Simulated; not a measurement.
# Ti4Sb4Re, BLYP: a self-consistent calculation at fixed positions

Program: an electronic-structure code (development build), plane waves with its own PAW datasets. The cell is a crystal's, with a point defect. It was generated, and needn't be a real material.

## Input

Lengths are in Å, energies in eV and positions fractional. Keys for the starting density, mixing and convergence are left out.

```yaml
crystal:
  lattice:
    - [6.406999, 3.695721, -0.014831]
    - [-2.126082, 3.679121, 0.007986]
    - [-0.017471, 0.004035, 6.477568]
  atoms:
    - { symbol: Ti, position: [0.998834, 0.995791, 0.993949] }
    - { symbol: Ti, position: [0.500383, 0.497918, 0.001476] }
    - { symbol: Ti, position: [0.003432, 0.994204, 0.498944] }
    - { symbol: Ti, position: [0.496506, 0.498169, 0.500853] }
    - { symbol: Sb, position: [0.158658, 0.515863, 0.250781] }
    - { symbol: Sb, position: [0.66441, 0.001262, 0.253504] }
    - { symbol: Sb, position: [0.326826, 0.008492, 0.744719] }
    - { symbol: Sb, position: [0.833053, 0.501223, 0.755941] }
    - { symbol: Re, position: [0.641978, 0.005256, 0.840013] }
kpoints:
  mp_grid: { grid: [3, 4, 3], shift: [0.5, 0.0, 0.5] }
magnetization:
  spin_polarized: false
scf:
  occupations: { method: fermi_dirac }
  lower_state_search: "off"
hamiltonian:
  pseudopotentials: { kind: paw }
  xc: blyp
basis:
  ecutwfc: 420
```

## Result

- Free energy: -46922.6955 eV per cell, -5213.6328 eV per atom (its zero depends on the PAW datasets)
- Energy extrapolated to zero smearing: -46922.5856 eV per cell
- Valence electrons: 123
- k-points at the start of the run: 19
- Spin: not polarised

Electrons near each atom are the smooth valence density's integral over a sphere (radii in Å: Ti 1.40, Sb 1.40, Re 1.40). The spheres may overlap, only waves up to 11 Å⁻¹ are summed, and the values aren't ionic charges.

| Atom | Electrons |
|---|---|
| Ti 1 | 10.75 |
| Ti 2 | 10.98 |
| Ti 3 | 10.68 |
| Ti 4 | 10.69 |
| Sb 5 | 13.25 |
| Sb 6 | 13.30 |
| Sb 7 | 13.47 |
| Sb 8 | 13.45 |
| Re 9 | 14.09 |

Long-wave Fourier components of the smooth valence density, as its integral over the cell times exp(-iG·r), in electrons:

| h k l | d, Å | Re | Im |
|---|---|---|---|
| 1 0 0 | 7.396 | -7.62 | 10.1 |
| 0 0 1 | 6.478 | 6.73 | 11.3 |
| 1 0 -1 | 4.883 | 3.83 | 12.0 |
| 1 0 1 | 4.863 | -10.9 | 0.14 |
| 0 1 0 | 4.249 | 11.1 | 0.51 |
| 2 0 0 | 3.698 | 11.3 | -11.0 |
| 1 -1 0 | 3.686 | 5.81 | 5.39 |
| 1 1 0 | 3.683 | 7.10 | 9.13 |
| 0 1 1 | 3.559 | 6.05 | 8.19 |
| 0 1 -1 | 3.547 | 2.71 | -8.67 |
| 0 0 2 | 3.239 | -11.0 | 9.35 |
| 2 0 -1 | 3.217 | 24.6 | -1.28 |
| 1 -1 -1 | 3.211 | -29.5 | 6.00 |
| 2 0 1 | 3.206 | -26.1 | -7.48 |

This state isn't known to be the ground state.
